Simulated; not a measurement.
# C3SnH5, r2SCAN: a self-consistent calculation at fixed positions

Program: an electronic-structure code (development build), plane waves with its own PAW datasets. The system is an isolated atom, molecule or cluster in a periodic box.

## Input

Lengths are in Å, energies in eV and positions fractional. Keys for the starting density, mixing and convergence are left out.

```yaml
crystal:
  lattice:
    - [13.853796, 0.0, 0.0]
    - [0.0, 11.523547, 0.0]
    - [0.0, 0.0, 13.998123]
  atoms:
    - { symbol: C, position: [0.558755531, 0.433413419, 0.431471697] }
    - { symbol: Sn, position: [0.478302227, 0.483069228, 0.517739633] }
    - { symbol: C, position: [0.631145805, 0.392037021, 0.355421153], spin: 1.0 }
    - { symbol: C, position: [0.379097026, 0.551562713, 0.620271074] }
    - { symbol: H, position: [0.65107306, 0.461147017, 0.309818691] }
    - { symbol: H, position: [0.690276195, 0.358988707, 0.391434398] }
    - { symbol: H, position: [0.309723805, 0.512827679, 0.607030043] }
    - { symbol: H, position: [0.375370457, 0.641011293, 0.613926759] }
    - { symbol: H, position: [0.405302544, 0.526973711, 0.690181309] }
kpoints:
  mp_grid: { grid: [1, 1, 1], shift: [0.0, 0.0, 0.0] }
magnetization:
  spin_polarized: true
scf:
  occupations: { method: fermi_dirac }
hamiltonian:
  pseudopotentials: { kind: paw }
  xc: r2scan
basis:
  ecutwfc: 500
```

## Result

- Free energy: -6866.2454 eV per cell, -762.9162 eV per atom (its zero depends on the PAW datasets)
- Energy extrapolated to zero smearing: -6866.2454 eV per cell
- Valence electrons: 31
- k-points at the start of the run: 1
- Spin: collinear
- Total spin moment of the cell: about 1.0 μB

Electrons near each atom are the smooth valence density's integral over a sphere (radii in Å: C 1.06, Sn 1.40, H 0.66). The spheres may overlap, only waves up to 11 Å⁻¹ are summed, and the values aren't ionic charges. The spin moments are the program's own, from other spheres that don't overlap.

| Atom | Electrons | Spin moment, μB |
|---|---|---|
| C 1 | 4.01 | -0.14 |
| Sn 2 | 12.81 | 0.02 |
| C 3 | 4.27 | 0.12 |
| C 4 | 4.46 | 0.00 |
| H 5 | 0.91 | 0.00 |
| H 6 | 0.94 | 0.00 |
| H 7 | 0.89 | 0.01 |
| H 8 | 0.94 | 0.00 |
| H 9 | 0.88 | 0.00 |

Long-wave Fourier components of the smooth valence density, as its integral over the cell times exp(-iG·r), in electrons:

| h k l | d, Å | Re | Im |
|---|---|---|---|
| 0 0 1 | 13.998 | -25.3 | -0.11 |
| 1 0 0 | 13.854 | -25.4 | -0.52 |
| 0 1 0 | 11.524 | -27.5 | -4.31 |
| 1 0 1 | 9.847 | 28.9 | 0.71 |
| 1 0 -1 | 9.847 | 13.9 | 1.29 |
| 0 1 1 | 8.897 | 18.1 | 2.79 |
| 0 1 -1 | 8.897 | 27.2 | 4.02 |
| 1 1 0 | 8.859 | 27.3 | 4.60 |
| 1 -1 0 | 8.859 | 18.4 | -2.16 |
| 1 1 1 | 7.486 | -25.6 | -4.69 |
| 1 1 -1 | 7.486 | -19.2 | -3.78 |
| 1 -1 1 | 7.486 | -25.7 | 3.28 |
| 1 -1 -1 | 7.486 | -7.20 | -0.49 |
| 0 0 2 | 6.999 | 13.0 | -0.79 |

This state isn't known to be the ground state.
